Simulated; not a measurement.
# Ca4N2Ni6, BLYP: a self-consistent calculation at fixed positions

Program: an electronic-structure code (development build), plane waves with its own PAW datasets. The cell is a stack of two films. It was generated, and needn't be a real material.

## Input

Lengths are in Å, energies in eV and positions fractional. Keys for the starting density, mixing and convergence are left out.

```yaml
crystal:
  lattice:
    - [3.935811, 0.029463, -0.016213]
    - [1.942388, -3.377741, -0.009369]
    - [-0.059951, 0.005393, 14.383781]
  atoms:
    - { symbol: Ca, position: [0.590194, 0.538777, 0.101515] }
    - { symbol: Ca, position: [0.243791, 0.213445, 0.446236] }
    - { symbol: Ca, position: [0.922146, 0.871497, 0.237885] }
    - { symbol: Ca, position: [0.562102, 0.545741, 0.585029] }
    - { symbol: "N", position: [0.238668, 0.2169, 0.171444] }
    - { symbol: "N", position: [0.901255, 0.885601, 0.512296] }
    - { symbol: Ni, position: [0.424318, 0.852157, 0.922804] }
    - { symbol: Ni, position: [0.923116, 0.857716, 0.924931] }
    - { symbol: Ni, position: [0.397662, 0.343906, 0.92601] }
    - { symbol: Ni, position: [0.905111, 0.350563, 0.775212] }
    - { symbol: Ni, position: [0.231011, 0.68808, 0.77441] }
    - { symbol: Ni, position: [0.56754, 0.01795, 0.779066] }
kpoints:
  mp_grid: { grid: [5, 5, 2], shift: [0.0, 0.0, 0.5] }
magnetization:
  spin_polarized: false
scf:
  occupations: { method: fermi_dirac }
  lower_state_search: "off"
hamiltonian:
  pseudopotentials: { kind: paw }
  xc: blyp
basis:
  ecutwfc: 420
```

## Result

- Free energy: -43147.8551 eV per cell, -3595.6546 eV per atom (its zero depends on the PAW datasets)
- Energy extrapolated to zero smearing: -43147.6331 eV per cell
- Valence electrons: 158
- k-points at the start of the run: 25
- Spin: not polarised

Electrons near each atom are the smooth valence density's integral over a sphere (radii in Å: Ca 1.40, N 1.02, Ni 1.38). The spheres may overlap, only waves up to 11 Å⁻¹ are summed, and the values aren't ionic charges.

| Atom | Electrons |
|---|---|
| Ca 1 | 8.61 |
| Ca 2 | 8.59 |
| Ca 3 | 8.60 |
| Ca 4 | 8.55 |
| N 5 | 4.72 |
| N 6 | 4.73 |
| Ni 7 | 19.55 |
| Ni 8 | 19.31 |
| Ni 9 | 19.49 |
| Ni 10 | 18.05 |
| Ni 11 | 18.31 |
| Ni 12 | 18.33 |

Long-wave Fourier components of the smooth valence density, as its integral over the cell times exp(-iG·r), in electrons:

| h k l | d, Å | Re | Im |
|---|---|---|---|
| 0 0 1 | 14.383 | 44.6 | 59.2 |
| 0 0 2 | 7.192 | -11.5 | 41.3 |
| 0 0 3 | 4.795 | -32.5 | 8.00 |
| 0 0 4 | 3.596 | 22.1 | 16.8 |
| 1 0 0 | 3.426 | -12.9 | -8.04 |
| 0 1 0 | 3.392 | 7.43 | 11.3 |
| 1 1 0 | 3.382 | 1.27 | 12.9 |
| 1 0 -1 | 3.338 | -14.8 | 5.16 |
| 1 0 1 | 3.328 | -10.5 | -14.9 |
| 0 1 -1 | 3.302 | 11.8 | 10.4 |
| 0 1 1 | 3.301 | -0.78 | 10.7 |
| 1 1 -1 | 3.298 | 4.29 | 7.06 |
| 1 1 1 | 3.287 | -1.13 | 13.4 |
| 1 0 -2 | 3.102 | -25.7 | -4.01 |

This state isn't known to be the ground state.
